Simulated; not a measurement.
# NiSr2H6, PBE: a self-consistent calculation at fixed positions

Program: an electronic-structure code (development build), plane waves with its own PAW datasets. The cell is a known structure type with other elements put in, then strained and with its atoms displaced. It was generated, and needn't be a real material.

## Input

Lengths are in Å, energies in eV and positions fractional. Keys for the starting density, mixing and convergence are left out.

```yaml
crystal:
  lattice:
    - [0.157631, 3.871175, 3.756319]
    - [3.905468, 0.042474, 3.871476]
    - [3.839242, 3.920106, 0.1087]
  atoms:
    - { symbol: Ni, position: [0.996692, 0.008747, 0.00697] }
    - { symbol: Sr, position: [0.264459, 0.242488, 0.260025] }
    - { symbol: Sr, position: [0.75069, 0.744678, 0.750736] }
    - { symbol: H, position: [0.793567, 0.215638, 0.204078] }
    - { symbol: H, position: [0.215269, 0.772846, 0.23465] }
    - { symbol: H, position: [0.219143, 0.774599, 0.774067] }
    - { symbol: H, position: [0.777168, 0.2263, 0.781931] }
    - { symbol: H, position: [0.229445, 0.229233, 0.757306] }
    - { symbol: H, position: [0.76823, 0.773327, 0.230984] }
kpoints:
  mp_grid: { grid: [4, 4, 4], shift: [0.0, 0.0, 0.0] }
magnetization:
  spin_polarized: false
scf:
  occupations: { method: methfessel_paxton, width: 0.0693 }
  lower_state_search: "off"
hamiltonian:
  pseudopotentials: { kind: paw }
  xc: pbe
basis:
  ecutwfc: 420
```

## Result

- Free energy: -13026.7915 eV per cell, -1447.4213 eV per atom (its zero depends on the PAW datasets)
- Energy extrapolated to zero smearing: -13026.7906 eV per cell
- Valence electrons: 44
- k-points at the start of the run: 36
- Spin: not polarised

Electrons near each atom are the smooth valence density's integral over a sphere (radii in Å: Ni 1.38, Sr 1.40, H 0.66). The spheres may overlap, only waves up to 11 Å⁻¹ are summed, and the values aren't ionic charges.

| Atom | Electrons |
|---|---|
| Ni 1 | 18.09 |
| Sr 2 | 8.01 |
| Sr 3 | 8.02 |
| H 4 | 0.69 |
| H 5 | 0.64 |
| H 6 | 0.63 |
| H 7 | 0.64 |
| H 8 | 0.64 |
| H 9 | 0.63 |

Long-wave Fourier components of the smooth valence density, as its integral over the cell times exp(-iG·r), in electrons:

| h k l | d, Å | Re | Im |
|---|---|---|---|
| 1 1 1 | 4.517 | 17.5 | -1.24 |
| 0 1 0 | 4.452 | 16.5 | -0.85 |
| 0 0 1 | 4.344 | 15.9 | -0.65 |
| 1 0 0 | 4.271 | 15.8 | 0.34 |
| 1 0 1 | 3.874 | 5.05 | 0.80 |
| 0 1 1 | 3.788 | 5.08 | -1.76 |
| 1 1 0 | 3.755 | 5.07 | -0.40 |
| 1 2 1 | 2.749 | 20.0 | -1.93 |
| 1 1 2 | 2.741 | 19.9 | -2.17 |
| 0 1 -1 | 2.700 | 19.7 | 0.39 |
| 2 1 1 | 2.692 | 19.6 | -1.47 |
| 1 -1 0 | 2.676 | 19.6 | 0.36 |
| 1 0 -1 | 2.591 | 19.1 | 0.98 |
| 2 1 2 | 2.351 | 10.6 | -1.02 |

This state isn't known to be the ground state.
